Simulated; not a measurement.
# Sb4Be4Na4, LDA: a self-consistent calculation at fixed positions

Program: an electronic-structure code (development build), plane waves with its own PAW datasets. The cell is a slab in vacuum. It was generated, and needn't be a real material.

## Input

Lengths are in Å, energies in eV and positions fractional. Keys for the starting density, mixing and convergence are left out.

```yaml
crystal:
  lattice:
    - [9.307097, 0.0, 0.0]
    - [0.166732, -4.319813, 0.0]
    - [0.0, 0.0, 23.00784303]
  atoms:
    - { symbol: Sb, position: [0.254214, 0.563235, 0.3712915] }
    - { symbol: Sb, position: [0.259073, 0.037468, 0.5258636] }
    - { symbol: Sb, position: [0.758562, 0.048959, 0.42271892] }
    - { symbol: Sb, position: [0.7612, 0.50264, 0.57635801] }
    - { symbol: Be, position: [0.745697, 0.565746, 0.36943924] }
    - { symbol: Be, position: [0.75796, 0.023313, 0.52539786] }
    - { symbol: Be, position: [0.249908, 0.054871, 0.4215603] }
    - { symbol: Be, position: [0.255871, 0.503098, 0.57952643] }
    - { symbol: Na, position: [0.007026, 0.535836, 0.47662265] }
    - { symbol: Na, position: [0.013123, 0.012844, 0.6302518] }
    - { symbol: Na, position: [0.504847, 0.53179, 0.47381596] }
    - { symbol: Na, position: [0.510267, 0.984459, 0.63056076] }
kpoints:
  mp_grid: { grid: [2, 4, 1], shift: [0.5, 0.0, 0.0] }
magnetization:
  spin_polarized: false
scf:
  occupations: { method: methfessel_paxton, width: 0.0408 }
hamiltonian:
  pseudopotentials: { kind: paw }
  xc: lda
efield:
  axis: 3
  dipole_correction: true
  amplitude: 0.193
basis:
  ecutwfc: 420
```

## Result

- Free energy: -31558.4067 eV per cell, -2629.8672 eV per atom (its zero depends on the PAW datasets)
- Energy extrapolated to zero smearing: -31558.4075 eV per cell
- Valence electrons: 104
- k-points at the start of the run: 4
- Spin: not polarised

Electrons near each atom are the smooth valence density's integral over a sphere (radii in Å: Sb 1.40, Be 1.31, Na 1.40). The spheres may overlap, only waves up to 11 Å⁻¹ are summed, and the values aren't ionic charges.

| Atom | Electrons |
|---|---|
| Sb 1 | 13.11 |
| Sb 2 | 13.25 |
| Sb 3 | 13.24 |
| Sb 4 | 13.21 |
| Be 5 | 1.35 |
| Be 6 | 1.75 |
| Be 7 | 1.71 |
| Be 8 | 1.49 |
| Na 9 | 8.23 |
| Na 10 | 8.17 |
| Na 11 | 8.23 |
| Na 12 | 8.16 |

Long-wave Fourier components of the smooth valence density, as its integral over the cell times exp(-iG·r), in electrons:

| h k l | d, Å | Re | Im |
|---|---|---|---|
| 0 0 1 | 23.008 | -87.8 | 0.60 |
| 0 0 2 | 11.504 | 48.5 | -0.90 |
| 1 0 0 | 9.300 | 0.54 | -0.38 |
| 1 0 1 | 8.622 | -7.43 | -0.52 |
| 1 0 -1 | 8.622 | 6.38 | -1.32 |
| 0 0 3 | 7.669 | -7.61 | 0.34 |
| 1 0 2 | 7.232 | 8.51 | 2.29 |
| 1 0 -2 | 7.232 | -7.69 | 3.47 |
| 1 0 3 | 5.917 | -2.24 | -1.06 |
| 1 0 -3 | 5.917 | 2.00 | -2.07 |
| 0 0 4 | 5.752 | -16.0 | 1.38 |
| 1 0 4 | 4.892 | -7.81 | -5.47 |
| 1 0 -4 | 4.892 | 7.12 | -5.00 |
| 2 0 0 | 4.650 | -21.0 | 1.68 |

This state isn't known to be the ground state.
